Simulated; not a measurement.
# LaB2Ir3, r2SCAN0: a self-consistent calculation at fixed positions

Program: an electronic-structure code (development build), plane waves with its own PAW datasets. The cell is a crystal's, with a point defect. It was generated, and needn't be a real material.

## Input

Lengths are in Å, energies in eV and positions fractional. Keys for the starting density, mixing and convergence are left out.

```yaml
crystal:
  lattice:
    - [5.687806, -0.011616, -0.018869]
    - [-2.853962, 4.928347, -0.004384]
    - [-0.010607, -0.00897, 3.192542]
  atoms:
    - { symbol: La, position: [0.000739, 0.998832, 0.006012], spin: 0.0 }
    - { symbol: B, position: [0.51248, 0.012358, 0.525629], spin: 0.0 }
    - { symbol: Ir, position: [0.506775, 0.510147, 0.500079], spin: 1.0 }
    - { symbol: Ir, position: [0.025769, 0.513574, 0.489184], spin: 1.0 }
    - { symbol: B, position: [0.331279, 0.683358, 0.97819], spin: 0.0 }
    - { symbol: Ir, position: [0.656321, 0.332976, 0.994336], spin: 1.0 }
kpoints:
  mp_grid: { grid: [4, 4, 6], shift: [0, 0, 0] }
magnetization:
  spin_polarized: true
scf:
  occupations: { method: fermi_dirac, width: 0.0159 }
hamiltonian:
  pseudopotentials: { kind: paw }
  xc: r2scan0
basis:
  ecutwfc: 500
```

## Result

- Free energy: -42409.4672 eV per cell, -7068.2445 eV per atom (its zero depends on the PAW datasets)
- Energy extrapolated to zero smearing: -42409.4672 eV per cell
- Valence electrons: 68
- k-points at the start of the run: 52
- Spin: collinear
- Total spin moment of the cell: about 0.7 μB

Electrons near each atom are the smooth valence density's integral over a sphere (radii in Å: La 1.40, B 1.15, Ir 1.40). The spheres may overlap, only waves up to 11 Å⁻¹ are summed, and the values aren't ionic charges. The spin moments are the program's own, from other spheres that don't overlap.

| Atom | Electrons | Spin moment, μB |
|---|---|---|
| La 1 | 8.22 | -0.02 |
| B 2 | 2.52 | 0.00 |
| Ir 3 | 16.61 | 0.27 |
| Ir 4 | 16.45 | 0.06 |
| B 5 | 2.75 | 0.01 |
| Ir 6 | 16.98 | 0.26 |

Long-wave Fourier components of the smooth valence density, as its integral over the cell times exp(-iG·r), in electrons:

| h k l | d, Å | Re | Im |
|---|---|---|---|
| 1 -1 0 | 4.934 | -2.44 | -9.30 |
| 0 1 0 | 4.922 | -25.9 | -8.01 |
| 1 0 0 | 4.916 | -3.88 | 8.02 |
| 0 0 1 | 3.192 | -6.09 | -0.06 |
| 1 -2 0 | 2.848 | 12.9 | -0.11 |
| 2 -1 0 | 2.844 | -3.53 | 3.71 |
| 1 1 0 | 2.837 | 13.0 | 2.18 |
| 1 0 -1 | 2.688 | -0.86 | 8.52 |
| 0 1 -1 | 2.685 | 14.8 | -8.35 |
| 1 -1 -1 | 2.684 | -0.63 | -8.05 |
| 1 -1 1 | 2.677 | -0.21 | -7.88 |
| 0 1 1 | 2.672 | 15.1 | -7.47 |
| 1 0 1 | 2.667 | -1.38 | 6.16 |
| 2 -2 0 | 2.467 | 14.2 | 4.62 |

This state isn't known to be the ground state.
